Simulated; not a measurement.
# Ga2H2Sr, a composed functional: a self-consistent calculation at fixed positions

Program: an electronic-structure code (development build), plane waves with its own PAW datasets. The cell matches entry 4123997 of the Crystallography Open Database, at 1.043 times its volume per atom.

## Input

Lengths are in Å, energies in eV and positions fractional. Keys for the starting density, mixing and convergence are left out.

```yaml
crystal:
  lattice:
    - [2.227573, 3.858267, 0.0]
    - [-2.227573, 3.858267, 0.0]
    - [0.0, 0.0, 4.765258]
  atoms:
    - { symbol: Ga, position: [0.3333, 0.3334, 0.4656] }
    - { symbol: Ga, position: [0.6667, 0.6666, 0.5344] }
    - { symbol: H, position: [0.3333, 0.3334, 0.1067] }
    - { symbol: H, position: [0.6667, 0.6666, 0.8933] }
    - { symbol: Sr, position: [0.0, 0.0, 0.0] }
kpoints:
  mp_grid: { grid: [5, 5, 4], shift: [0.0, 0.0, 0.5] }
magnetization:
  spin_polarized: false
scf:
  occupations: { method: gaussian, width: 0.023 }
  lower_state_search: "off"
hamiltonian:
  pseudopotentials: { kind: paw }
  xc: { exchange: r2scan, correlation: pbesol }
basis:
  ecutwfc: 500
```

## Result

- Free energy: -11187.7113 eV per cell, -2237.5423 eV per atom (its zero depends on the PAW datasets)
- Energy extrapolated to zero smearing: -11187.7113 eV per cell
- Valence electrons: 38
- k-points at the start of the run: 30
- Spin: not polarised

Electrons near each atom are the smooth valence density's integral over a sphere (radii in Å: Ga 1.40, H 0.66, Sr 1.40). The spheres may overlap, only waves up to 11 Å⁻¹ are summed, and the values aren't ionic charges.

| Atom | Electrons |
|---|---|
| Ga 1 | 12.22 |
| Ga 2 | 12.22 |
| H 3 | 0.68 |
| H 4 | 0.68 |
| Sr 5 | 7.95 |

Long-wave Fourier components of the smooth valence density, as its integral over the cell times exp(-iG·r), in electrons:

| h k l | d, Å | Re | Im |
|---|---|---|---|
| 0 0 1 | 4.765 | -13.4 | 0.00 |
| 0 1 0 | 3.858 | -5.25 | 0.00 |
| 1 0 0 | 3.858 | -5.23 | 0.00 |
| 1 1 0 | 3.858 | -5.23 | 0.00 |
| 0 1 1 | 2.999 | 8.75 | 0.00 |
| 0 1 -1 | 2.999 | 17.1 | 0.00 |
| 1 0 1 | 2.999 | 8.74 | 0.00 |
| 1 0 -1 | 2.999 | 17.1 | 0.00 |
| 1 1 1 | 2.999 | 17.1 | 0.00 |
| 1 1 -1 | 2.999 | 8.74 | 0.00 |
| 0 0 2 | 2.383 | 18.1 | 0.00 |
| 1 2 0 | 2.228 | 18.9 | 0.00 |
| 1 -1 0 | 2.228 | 18.9 | 0.00 |
| 2 1 0 | 2.228 | 18.9 | 0.00 |

This state isn't known to be the ground state.
